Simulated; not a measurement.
# Sn3Rh3Tm3, PBE: a self-consistent calculation at fixed positions

Program: an electronic-structure code (development build), plane waves with its own PAW datasets. The cell is strained, with displaced atoms. It was generated, and needn't be a real material.

## Input

Lengths are in Å, energies in eV and positions fractional. Keys for the starting density, mixing and convergence are left out.

```yaml
crystal:
  lattice:
    - [3.686754, 6.48654, 0.081504]
    - [-3.745508, 6.520461, -0.059177]
    - [0.068875, 0.006311, 3.578359]
  atoms:
    - { symbol: Sn, position: [0.762341, 0.272009, 0.55625] }
    - { symbol: Sn, position: [0.265962, 0.99394, 0.535781] }
    - { symbol: Sn, position: [0.967265, 0.728518, 0.540129] }
    - { symbol: Rh, position: [0.345559, 0.292638, 0.517781] }
    - { symbol: Rh, position: [0.671046, 0.692866, 0.490267] }
    - { symbol: Tm, position: [0.399311, 0.60106, 0.947002] }
    - { symbol: Tm, position: [0.602117, 0.008751, 0.030715] }
    - { symbol: Tm, position: [0.999506, 0.423697, 0.986097] }
    - { symbol: Rh, position: [0.996097, 0.993777, 0.006234] }
kpoints:
  mp_grid: { grid: [3, 3, 5], shift: [0.5, 0.0, 0.5] }
magnetization:
  spin_polarized: false
scf:
  occupations: { method: fermi_dirac }
  lower_state_search: "off"
hamiltonian:
  pseudopotentials: { kind: paw }
  xc: pbe
basis:
  ecutwfc: 420
```

## Result

- Free energy: -76019.7936 eV per cell, -8446.6437 eV per atom (its zero depends on the PAW datasets)
- Energy extrapolated to zero smearing: -76019.2331 eV per cell
- Valence electrons: 162
- k-points at the start of the run: 23
- Spin: not polarised

Electrons near each atom are the smooth valence density's integral over a sphere (radii in Å: Sn 1.40, Rh 1.40, Tm 1.40). The spheres may overlap, only waves up to 11 Å⁻¹ are summed, and the values aren't ionic charges.

| Atom | Electrons |
|---|---|
| Sn 1 | 12.48 |
| Sn 2 | 12.53 |
| Sn 3 | 12.66 |
| Rh 4 | 16.41 |
| Rh 5 | 16.56 |
| Tm 6 | 20.96 |
| Tm 7 | 21.17 |
| Tm 8 | 21.13 |
| Rh 9 | 16.51 |

Long-wave Fourier components of the smooth valence density, as its integral over the cell times exp(-iG·r), in electrons:

| h k l | d, Å | Re | Im |
|---|---|---|---|
| 1 1 0 | 6.503 | -11.2 | 1.46 |
| 0 1 0 | 6.476 | 0.30 | 2.23 |
| 1 0 0 | 6.425 | -1.61 | 3.95 |
| 1 2 0 | 3.759 | 6.63 | 16.2 |
| 2 1 0 | 3.729 | -0.24 | -17.2 |
| 1 -1 0 | 3.714 | 1.49 | 12.4 |
| 0 0 1 | 3.576 | 11.4 | 11.7 |
| 2 2 0 | 3.252 | 29.3 | -9.34 |
| 0 2 0 | 3.238 | 15.5 | -4.11 |
| 2 0 0 | 3.212 | 17.9 | 8.14 |
| 0 1 -1 | 3.173 | 1.33 | 8.91 |
| 1 0 1 | 3.172 | 11.2 | -0.30 |
| 1 1 1 | 3.139 | 11.8 | 13.2 |
| 1 1 -1 | 3.129 | 8.23 | -2.15 |

This state isn't known to be the ground state.
